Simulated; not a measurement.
# NiRh2Se4, PBE with spin-orbit coupling: a self-consistent calculation at fixed positions

Program: an electronic-structure code (development build), plane waves with its own PAW datasets. The cell is strained, with displaced atoms. It was generated, and needn't be a real material.

## Input

Lengths are in Å, energies in eV and positions fractional. Keys for the starting density, mixing and convergence are left out.

```yaml
crystal:
  lattice:
    - [-0.005292, 3.661486, -0.007335]
    - [6.324223, -0.009111, 0.038626]
    - [-2.984729, 1.845882, -5.491696]
  atoms:
    - { symbol: Ni, position: [0.973389, 0.032857, 0.992393], spin: 2, spin_axis: [-0.45797, 0.28323, -0.84264] }
    - { symbol: Rh, position: [0.268733, 0.735047, 0.503354], spin: 1, spin_axis: [-0.45797, 0.28323, -0.84264] }
    - { symbol: Rh, position: [0.718344, 0.264853, 0.536535], spin: 1, spin_axis: [-0.45797, 0.28323, -0.84264] }
    - { symbol: Se, position: [0.382832, 0.995234, 0.256743] }
    - { symbol: Se, position: [0.666468, 0.0347, 0.718767] }
    - { symbol: Se, position: [0.940444, 0.467607, 0.235418] }
    - { symbol: Se, position: [0.089152, 0.573596, 0.781586] }
kpoints:
  mp_grid: { grid: [5, 3, 4], shift: [0.0, 0.0, 0.5] }
magnetization:
  noncollinear: true
  spin_orbit: true
scf:
  occupations: { method: fermi_dirac }
hamiltonian:
  pseudopotentials: { kind: paw_fr }
  xc: pbe
basis:
  ecutwfc: 420
```

## Result

- Free energy: -40528.1158 eV per cell, -5789.7308 eV per atom (its zero depends on the PAW datasets)
- Energy extrapolated to zero smearing: -40528.0407 eV per cell
- Valence electrons: 116
- k-points at the start of the run: 60
- Spin: spinor wavefunctions, with every site's spin moment under 0.01 μB

Electrons near each atom are the smooth valence density's integral over a sphere (radii in Å: Ni 1.38, Rh 1.40, Se 1.40). The spheres may overlap, only waves up to 11 Å⁻¹ are summed, and the values aren't ionic charges.

| Atom | Electrons |
|---|---|
| Ni 1 | 17.70 |
| Rh 2 | 16.44 |
| Rh 3 | 16.46 |
| Se 4 | 15.06 |
| Se 5 | 15.35 |
| Se 6 | 15.05 |
| Se 7 | 15.07 |

Long-wave Fourier components of the smooth valence density, as the integral over the cell of the density times exp(-iG·r), in electrons:

| h k l | d, Å | Re | Im |
|---|---|---|---|
| 0 1 0 | 5.538 | 14.7 | -2.55 |
| 0 0 1 | 5.470 | -11.7 | 3.91 |
| 0 1 -1 | 5.411 | 14.0 | -3.38 |
| 1 0 1 | 3.476 | 12.4 | 2.32 |
| 1 0 0 | 3.468 | 16.8 | 2.59 |
| 0 1 1 | 3.196 | 8.10 | -0.89 |
| 1 -1 1 | 3.173 | 15.0 | 3.75 |
| 1 1 0 | 3.164 | 9.49 | 6.74 |
| 0 2 -1 | 3.161 | 15.9 | 1.01 |
| 0 1 -2 | 3.123 | 17.7 | 1.09 |
| 0 2 0 | 2.769 | 27.5 | -13.2 |
| 1 1 1 | 2.759 | -38.4 | 9.04 |
| 1 -1 0 | 2.756 | -42.0 | 4.15 |
| 0 0 2 | 2.735 | -7.30 | -4.55 |

This state isn't known to be the ground state.
